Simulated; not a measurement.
# Np2As2, PBE +U: a self-consistent calculation at fixed positions

Program: an electronic-structure code (development build), plane waves with its own PAW datasets. The cell is a known structure type with other elements put in, at an estimated volume. It was generated, and needn't be a real material.

## Input

Lengths are in Å, energies in eV and positions fractional. Keys for the starting density, mixing and convergence are left out.

```yaml
crystal:
  lattice:
    - [5.8914691, 2.94573455, 2.94573455]
    - [2.94573455, 5.8914691, 2.94573455]
    - [2.94573455, 2.94573455, 5.8914691]
  atoms:
    - { symbol: Np, position: [0.0, 0.0, 0.0], spin: 4.0 }
    - { symbol: Np, position: [0.5, 0.5, 0.5], spin: 4.0 }
    - { symbol: As, position: [0.25, 0.25, 0.25] }
    - { symbol: As, position: [0.75, 0.75, 0.75] }
kpoints:
  mp_grid: { grid: [5, 5, 5], shift: [0.0, 0.0, 0.0] }
magnetization:
  spin_polarized: true
scf:
  occupations: { method: fermi_dirac }
hamiltonian:
  pseudopotentials: { kind: paw }
  xc: pbe
  hubbard:
    projectors: all-electron-ortho-atomic
    sites: [{ species: Np, l: f, u_eff: 2.66 }]
basis:
  ecutwfc: 420
```

## Result

- Free energy: -38843.1903 eV per cell, -9710.7976 eV per atom (its zero depends on the PAW datasets)
- Energy extrapolated to zero smearing: -38843.1805 eV per cell
- Valence electrons: 60
- k-points at the start of the run: 63 (the crystal's symmetry wasn't imposed)
- Spin: collinear
- Total spin moment of the cell: about 7.9 μB

Electrons near each atom are the smooth valence density's integral over a sphere (radii in Å: Np 1.40, As 1.40). The spheres may overlap, only waves up to 11 Å⁻¹ are summed, and the values aren't ionic charges. The spin moments are the program's own, from other spheres that don't overlap.

| Atom | Electrons | Spin moment, μB |
|---|---|---|
| Np 1 | 12.07 | 3.66 |
| Np 2 | 12.07 | 3.66 |
| As 3 | 14.31 | -0.12 |
| As 4 | 14.31 | -0.12 |

Long-wave Fourier components of the smooth valence density, as the integral over the cell of the density times exp(-iG·r), in electrons:

| h k l | d, Å | Re | Im |
|---|---|---|---|
| 0 1 1 | 3.401 | -6.52 | 0.00 |
| 1 1 0 | 3.401 | -6.52 | 0.00 |
| 1 0 1 | 3.401 | -6.52 | 0.00 |
| 2 2 2 | 3.401 | -6.55 | 0.00 |
| 1 2 1 | 2.946 | 32.7 | 0.00 |
| 2 1 1 | 2.946 | 32.7 | 0.00 |
| 1 1 2 | 2.946 | 32.7 | 0.00 |
| 0 1 -1 | 2.083 | 21.4 | 0.00 |
| 1 0 -1 | 2.083 | 21.4 | 0.00 |
| 1 -1 0 | 2.083 | 21.4 | 0.00 |
| 2 3 3 | 2.083 | 21.4 | 0.00 |
| 3 2 3 | 2.083 | 21.4 | 0.00 |
| 3 3 2 | 2.083 | 21.4 | 0.00 |
| 1 3 2 | 1.776 | -8.32 | 0.00 |

This state isn't known to be the ground state. An open f shell has many self-consistent states, and a run often ends in a higher one.
